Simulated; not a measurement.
# H4Ni4Ca4, PBE: a self-consistent calculation at fixed positions

Program: an electronic-structure code (development build), plane waves with its own PAW datasets. The cell is disordered. It was generated, and needn't be a real material.

## Input

Lengths are in Å, energies in eV and positions fractional. Keys for the starting density, mixing and convergence are left out.

```yaml
crystal:
  lattice:
    - [5.112827, -0.0135, 1.285838]
    - [-0.80711, 5.589895, 0.235389]
    - [0.372947, 1.380714, 6.600496]
  atoms:
    - { symbol: H, position: [0.935, 0.158193, 0.597005] }
    - { symbol: H, position: [0.146116, 0.803347, 0.680489] }
    - { symbol: H, position: [0.987713, 0.634048, 0.886058] }
    - { symbol: H, position: [0.996677, 0.99206, 0.875382] }
    - { symbol: Ni, position: [0.247773, 0.29249, 0.318625] }
    - { symbol: Ni, position: [0.667188, 0.150898, 0.988225] }
    - { symbol: Ni, position: [0.901412, 0.406218, 0.159633] }
    - { symbol: Ni, position: [0.676173, 0.642983, 0.395474] }
    - { symbol: Ca, position: [0.556688, 0.052266, 0.537811] }
    - { symbol: Ca, position: [0.187345, 0.391062, 0.71396] }
    - { symbol: Ca, position: [0.227584, 0.801946, 0.301055] }
    - { symbol: Ca, position: [0.562637, 0.630372, 0.922223] }
kpoints:
  mp_grid: { grid: [4, 4, 3], shift: [0.0, 0.5, 0.5] }
magnetization:
  spin_polarized: false
scf:
  occupations: { method: fermi_dirac }
  lower_state_search: "off"
hamiltonian:
  pseudopotentials: { kind: paw }
  xc: pbe
basis:
  ecutwfc: 420
```

## Result

- Free energy: -30686.3089 eV per cell, -2557.1924 eV per atom (its zero depends on the PAW datasets)
- Energy extrapolated to zero smearing: -30686.2086 eV per cell
- Valence electrons: 116
- k-points at the start of the run: 24
- Spin: not polarised

Electrons near each atom are the smooth valence density's integral over a sphere (radii in Å: H 0.66, Ni 1.38, Ca 1.40). The spheres may overlap, only waves up to 11 Å⁻¹ are summed, and the values aren't ionic charges.

| Atom | Electrons |
|---|---|
| H 1 | 0.60 |
| H 2 | 0.61 |
| H 3 | 0.61 |
| H 4 | 0.56 |
| Ni 5 | 17.49 |
| Ni 6 | 17.36 |
| Ni 7 | 17.52 |
| Ni 8 | 17.44 |
| Ca 9 | 8.61 |
| Ca 10 | 8.67 |
| Ca 11 | 8.59 |
| Ca 12 | 8.56 |

Long-wave Fourier components of the smooth valence density, as its integral over the cell times exp(-iG·r), in electrons:

| h k l | d, Å | Re | Im |
|---|---|---|---|
| 0 0 1 | 6.187 | 0.33 | -29.6 |
| 0 1 0 | 5.367 | -19.0 | -18.9 |
| 1 0 0 | 4.926 | -9.05 | 12.3 |
| 0 1 1 | 4.795 | -3.65 | -0.65 |
| 1 0 1 | 4.693 | 3.92 | 9.85 |
| 1 -1 0 | 4.092 | -5.59 | 8.27 |
| 0 1 -1 | 3.576 | 5.83 | -27.0 |
| 1 1 1 | 3.558 | -0.49 | 17.4 |
| 1 -1 1 | 3.508 | -34.5 | 0.69 |
| 1 0 -1 | 3.347 | 5.07 | 23.1 |
| 1 -1 -1 | 3.325 | -18.6 | 4.67 |
| 1 1 0 | 3.294 | -19.2 | -9.43 |
| 1 0 2 | 3.134 | -19.8 | 14.6 |
| 0 0 2 | 3.093 | 1.08 | 16.5 |

This state isn't known to be the ground state.
